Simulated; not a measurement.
# HSnGaNa, r2SCAN: a self-consistent calculation at fixed positions

Program: an electronic-structure code (development build), plane waves with its own PAW datasets. The cell is a known structure type with other elements put in, at an estimated volume. It was generated, and needn't be a real material.

## Input

Lengths are in Å, energies in eV and positions fractional. Keys for the starting density, mixing and convergence are left out.

```yaml
crystal:
  lattice:
    - [2.158003, 3.737766, 0.0]
    - [-2.158003, 3.737766, 0.0]
    - [0.0, 0.0, 4.889511]
  atoms:
    - { symbol: H, position: [0.6667, 0.6666, 0.964] }
    - { symbol: Sn, position: [0.3333, 0.3334, 0.4465] }
    - { symbol: Ga, position: [0.6667, 0.6666, 0.6164] }
    - { symbol: Na, position: [0.0, 0.0, 0.0] }
kpoints:
  mp_grid: { grid: [5, 5, 4], shift: [0.0, 0.0, 0.0] }
magnetization:
  spin_polarized: false
scf:
  occupations: { method: fermi_dirac }
  lower_state_search: "off"
hamiltonian:
  pseudopotentials: { kind: paw }
  xc: r2scan
basis:
  ecutwfc: 500
```

## Result

- Free energy: -11333.4747 eV per cell, -2833.3687 eV per atom (its zero depends on the PAW datasets)
- Energy extrapolated to zero smearing: -11333.4346 eV per cell
- Valence electrons: 37
- k-points at the start of the run: 33
- Spin: not polarised

Electrons near each atom are the smooth valence density's integral over a sphere (radii in Å: H 0.66, Sn 1.40, Ga 1.40, Na 1.40). The spheres may overlap, only waves up to 11 Å⁻¹ are summed, and the values aren't ionic charges.

| Atom | Electrons |
|---|---|
| H 1 | 0.63 |
| Sn 2 | 12.38 |
| Ga 3 | 12.25 |
| Na 4 | 8.23 |

Long-wave Fourier components of the smooth valence density, as its integral over the cell times exp(-iG·r), in electrons:

| h k l | d, Å | Re | Im |
|---|---|---|---|
| 0 0 1 | 4.889 | -10.1 | 3.93 |
| 0 1 0 | 3.738 | -3.15 | 1.09 |
| 1 0 0 | 3.738 | -3.14 | 1.09 |
| 1 1 0 | 3.738 | -3.14 | -1.09 |
| 0 1 1 | 2.970 | 5.75 | -0.40 |
| 0 1 -1 | 2.970 | 21.1 | 3.10 |
| 1 0 1 | 2.970 | 5.74 | -0.39 |
| 1 0 -1 | 2.970 | 21.1 | 3.10 |
| 1 1 1 | 2.970 | 21.1 | -3.10 |
| 1 1 -1 | 2.970 | 5.74 | 0.39 |
| 0 0 2 | 2.445 | 12.8 | -3.55 |
| 1 2 0 | 2.158 | 19.1 | 0.00 |
| 1 -1 0 | 2.158 | 19.1 | 0.00 |
| 2 1 0 | 2.158 | 19.1 | 0.00 |

This state isn't known to be the ground state.
